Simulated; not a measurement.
# NbO8P2Sc, r2SCAN: a self-consistent calculation at fixed positions

Program: an electronic-structure code (development build), plane waves with its own PAW datasets. The cell is a known structure type with other elements put in, at an estimated volume. It was generated, and needn't be a real material.

## Input

Lengths are in Å, energies in eV and positions fractional. Keys for the starting density, mixing and convergence are left out.

```yaml
crystal:
  lattice:
    - [4.032151, 2.428391, 0.0]
    - [4.032151, -2.428391, 0.0]
    - [0.459676, 0.0, -8.196289]
  atoms:
    - { symbol: Nb, position: [0.0, 0.0, 0.5] }
    - { symbol: O, position: [0.7888, 0.7888, 0.5811] }
    - { symbol: O, position: [0.2112, 0.2112, 0.4189] }
    - { symbol: O, position: [0.6787, 0.6787, 0.851] }
    - { symbol: O, position: [0.3213, 0.3213, 0.149] }
    - { symbol: O, position: [0.3119, 0.7859, 0.6478] }
    - { symbol: O, position: [0.2141, 0.6881, 0.3522] }
    - { symbol: O, position: [0.6881, 0.2141, 0.3522] }
    - { symbol: O, position: [0.7859, 0.3119, 0.6478] }
    - { symbol: P, position: [0.6436, 0.6436, 0.6925] }
    - { symbol: P, position: [0.3564, 0.3564, 0.3075] }
    - { symbol: Sc, position: [0.0, 0.0, 0.0] }
kpoints:
  mp_grid: { grid: [4, 4, 3], shift: [0.0, 0.0, 0.5] }
magnetization:
  spin_polarized: false
scf:
  occupations: { method: fermi_dirac }
  lower_state_search: "off"
hamiltonian:
  pseudopotentials: { kind: paw }
  xc: r2scan
basis:
  ecutwfc: 500
```

## Result

- Free energy: -12770.5059 eV per cell, -1064.2088 eV per atom (its zero depends on the PAW datasets)
- Energy extrapolated to zero smearing: -12770.3748 eV per cell
- Valence electrons: 82
- k-points at the start of the run: 17
- Spin: not polarised

Electrons near each atom are the smooth valence density's integral over a sphere (radii in Å: Nb 1.40, O 0.95, P 1.39, Sc 1.40). The spheres may overlap, only waves up to 11 Å⁻¹ are summed, and the values aren't ionic charges.

| Atom | Electrons |
|---|---|
| Nb 1 | 13.88 |
| O 2 | 6.25 |
| O 3 | 6.25 |
| O 4 | 6.12 |
| O 5 | 6.12 |
| O 6 | 6.23 |
| O 7 | 6.23 |
| O 8 | 6.23 |
| O 9 | 6.23 |
| P 10 | 12.60 |
| P 11 | 12.60 |
| Sc 12 | 9.20 |

Long-wave Fourier components of the smooth valence density, as its integral over the cell times exp(-iG·r), in electrons:

| h k l | d, Å | Re | Im |
|---|---|---|---|
| 0 0 1 | 8.196 | -21.8 | 0.00 |
| 0 1 0 | 4.159 | 9.62 | 0.00 |
| 1 0 0 | 4.159 | 9.62 | 0.00 |
| 0 0 2 | 4.098 | 9.00 | 0.00 |
| 1 1 0 | 4.026 | 16.2 | 0.00 |
| 0 1 1 | 3.753 | -19.5 | 0.00 |
| 1 0 1 | 3.753 | -19.5 | 0.00 |
| 1 1 1 | 3.696 | 11.2 | 0.00 |
| 0 1 -1 | 3.666 | 12.1 | 0.00 |
| 1 0 -1 | 3.666 | 12.1 | 0.00 |
| 1 1 -1 | 3.536 | -23.1 | 0.00 |
| 0 1 2 | 2.962 | 18.7 | 0.00 |
| 1 0 2 | 2.962 | 18.7 | 0.00 |
| 1 1 2 | 2.956 | 5.28 | 0.00 |

This state isn't known to be the ground state.
